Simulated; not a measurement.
# Pt4Zr4Ge4, a composed functional: a self-consistent calculation at fixed positions

Program: an electronic-structure code (development build), plane waves with its own PAW datasets. The cell matches entry 8103046 of the Crystallography Open Database, at 0.996 times its volume per atom.

## Input

Lengths are in Å, energies in eV and positions fractional. Keys for the starting density, mixing and convergence are left out.

```yaml
crystal:
  lattice:
    - [6.649111, 0.0, 0.0]
    - [0.0, 3.969833, 0.0]
    - [0.0, 0.0, 7.654452]
  atoms:
    - { symbol: Pt, position: [0.14473, 0.25, 0.06331] }
    - { symbol: Pt, position: [0.35527, 0.75, 0.56331] }
    - { symbol: Pt, position: [0.64473, 0.25, 0.43669] }
    - { symbol: Pt, position: [0.85527, 0.75, 0.93669] }
    - { symbol: Zr, position: [0.02709, 0.25, 0.68275] }
    - { symbol: Zr, position: [0.47291, 0.75, 0.18275] }
    - { symbol: Zr, position: [0.52709, 0.25, 0.81725] }
    - { symbol: Zr, position: [0.97291, 0.75, 0.31725] }
    - { symbol: Ge, position: [0.25502, 0.25, 0.3786] }
    - { symbol: Ge, position: [0.24498, 0.75, 0.8786] }
    - { symbol: Ge, position: [0.75502, 0.25, 0.1214] }
    - { symbol: Ge, position: [0.74498, 0.75, 0.6214] }
kpoints:
  mp_grid: { grid: [3, 5, 3], shift: [0.5, 0.0, 0.0] }
magnetization:
  spin_polarized: false
scf:
  occupations: { method: fermi_dirac }
  lower_state_search: "off"
hamiltonian:
  pseudopotentials: { kind: paw }
  xc: { exchange: { pbe: 0.31, b88: 0.69 }, correlation: pbesol }
basis:
  ecutwfc: 420
```

## Result

- Free energy: -84313.1490 eV per cell, -7026.0958 eV per atom (its zero depends on the PAW datasets)
- Energy extrapolated to zero smearing: -84313.1033 eV per cell
- Valence electrons: 176
- k-points at the start of the run: 12
- Spin: not polarised

Electrons near each atom are the smooth valence density's integral over a sphere (radii in Å: Pt 1.40, Zr 1.40, Ge 1.40). The spheres may overlap, only waves up to 11 Å⁻¹ are summed, and the values aren't ionic charges.

| Atom | Electrons |
|---|---|
| Pt 1 | 17.26 |
| Pt 2 | 17.26 |
| Pt 3 | 17.26 |
| Pt 4 | 17.26 |
| Zr 5 | 10.06 |
| Zr 6 | 10.06 |
| Zr 7 | 10.06 |
| Zr 8 | 10.06 |
| Ge 9 | 13.51 |
| Ge 10 | 13.51 |
| Ge 11 | 13.51 |
| Ge 12 | 13.51 |

Long-wave Fourier components of the smooth valence density, as its integral over the cell times exp(-iG·r), in electrons:

| h k l | d, Å | Re | Im |
|---|---|---|---|
| 1 0 1 | 5.020 | 20.1 | 0.00 |
| 1 0 -1 | 5.020 | 20.1 | 0.00 |
| 0 0 2 | 3.827 | 18.6 | 0.00 |
| 0 1 1 | 3.524 | -22.8 | 0.00 |
| 0 1 -1 | 3.524 | 22.8 | 0.00 |
| 2 0 0 | 3.325 | -27.6 | 0.00 |
| 1 0 2 | 3.317 | 10.8 | 0.00 |
| 1 0 -2 | 3.317 | -10.8 | 0.00 |
| 1 1 1 | 3.114 | -2.42 | 0.00 |
| 1 1 -1 | 3.114 | -2.42 | 0.00 |
| 1 -1 1 | 3.114 | 2.42 | 0.00 |
| 1 -1 -1 | 3.114 | 2.42 | 0.00 |
| 2 0 1 | 3.049 | -7.60 | 0.00 |
| 2 0 -1 | 3.049 | 7.60 | 0.00 |

This state isn't known to be the ground state.
